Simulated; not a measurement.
# Ba2O6NH3, PBE: a self-consistent calculation at fixed positions

Program: an electronic-structure code (development build), plane waves with its own PAW datasets. The cell comes from a database entry, at a slightly scaled volume.

## Input

Lengths are in Å, energies in eV and positions fractional. Keys for the starting density, mixing and convergence are left out.

```yaml
crystal:
  lattice:
    - [3.489892, 6.044669, 0.0]
    - [-3.489892, 6.044669, 0.0]
    - [0.0, 0.0, 3.842928]
  atoms:
    - { symbol: Ba, position: [0.3333, 0.3334, 0.0] }
    - { symbol: Ba, position: [0.6667, 0.6666, 0.0] }
    - { symbol: O, position: [0.1796, 0.0, 0.0] }
    - { symbol: O, position: [1.0, 0.8204, 0.0] }
    - { symbol: O, position: [0.8204, 0.1796, 0.0] }
    - { symbol: "N", position: [0.0, 0.0, 0.0] }
    - { symbol: O, position: [0.4486, 0.5514, 0.5] }
    - { symbol: O, position: [0.5514, 0.0, 0.5] }
    - { symbol: O, position: [0.0, 0.4486, 0.5] }
    - { symbol: H, position: [0.308161, 0.691839, 0.5] }
    - { symbol: H, position: [0.691839, 0.0, 0.5] }
    - { symbol: H, position: [0.0, 0.308161, 0.5] }
kpoints:
  mp_grid: { grid: [3, 3, 5], shift: [0.0, 0.0, 0.5] }
magnetization:
  spin_polarized: false
scf:
  occupations: { method: fermi_dirac }
  lower_state_search: "off"
hamiltonian:
  pseudopotentials: { kind: paw }
  xc: pbe
basis:
  ecutwfc: 420
```

## Result

- Free energy: -15739.1378 eV per cell, -1311.5948 eV per atom (its zero depends on the PAW datasets)
- Energy extrapolated to zero smearing: -15739.1378 eV per cell
- Valence electrons: 64
- k-points at the start of the run: 12
- Spin: not polarised

Electrons near each atom are the smooth valence density's integral over a sphere (radii in Å: Ba 1.40, O 0.95, N 1.02, H 0.66). The spheres may overlap, only waves up to 11 Å⁻¹ are summed, and the values aren't ionic charges.

| Atom | Electrons |
|---|---|
| Ba 1 | 7.36 |
| Ba 2 | 7.36 |
| O 3 | 5.98 |
| O 4 | 5.98 |
| O 5 | 5.98 |
| N 6 | 6.74 |
| O 7 | 5.80 |
| O 8 | 5.80 |
| O 9 | 5.80 |
| H 10 | 1.03 |
| H 11 | 1.03 |
| H 12 | 1.03 |

Long-wave Fourier components of the smooth valence density, as its integral over the cell times exp(-iG·r), in electrons:

| h k l | d, Å | Re | Im |
|---|---|---|---|
| 0 1 0 | 6.045 | 2.30 | 0.00 |
| 1 0 0 | 6.045 | 2.31 | 0.00 |
| 1 1 0 | 6.045 | 2.31 | 0.00 |
| 0 0 1 | 3.843 | 11.1 | 0.00 |
| 1 2 0 | 3.490 | 6.76 | 2.75 |
| 1 -1 0 | 3.490 | 6.76 | 2.75 |
| 2 1 0 | 3.490 | 6.76 | -2.75 |
| 0 1 1 | 3.243 | 12.0 | 0.00 |
| 0 1 -1 | 3.243 | 12.0 | 0.00 |
| 1 1 1 | 3.243 | 12.0 | 0.00 |
| 1 1 -1 | 3.243 | 12.0 | 0.00 |
| 1 0 1 | 3.243 | 12.0 | 0.00 |
| 1 0 -1 | 3.243 | 12.0 | 0.00 |
| 0 2 0 | 3.022 | 9.80 | 0.00 |

This state isn't known to be the ground state.
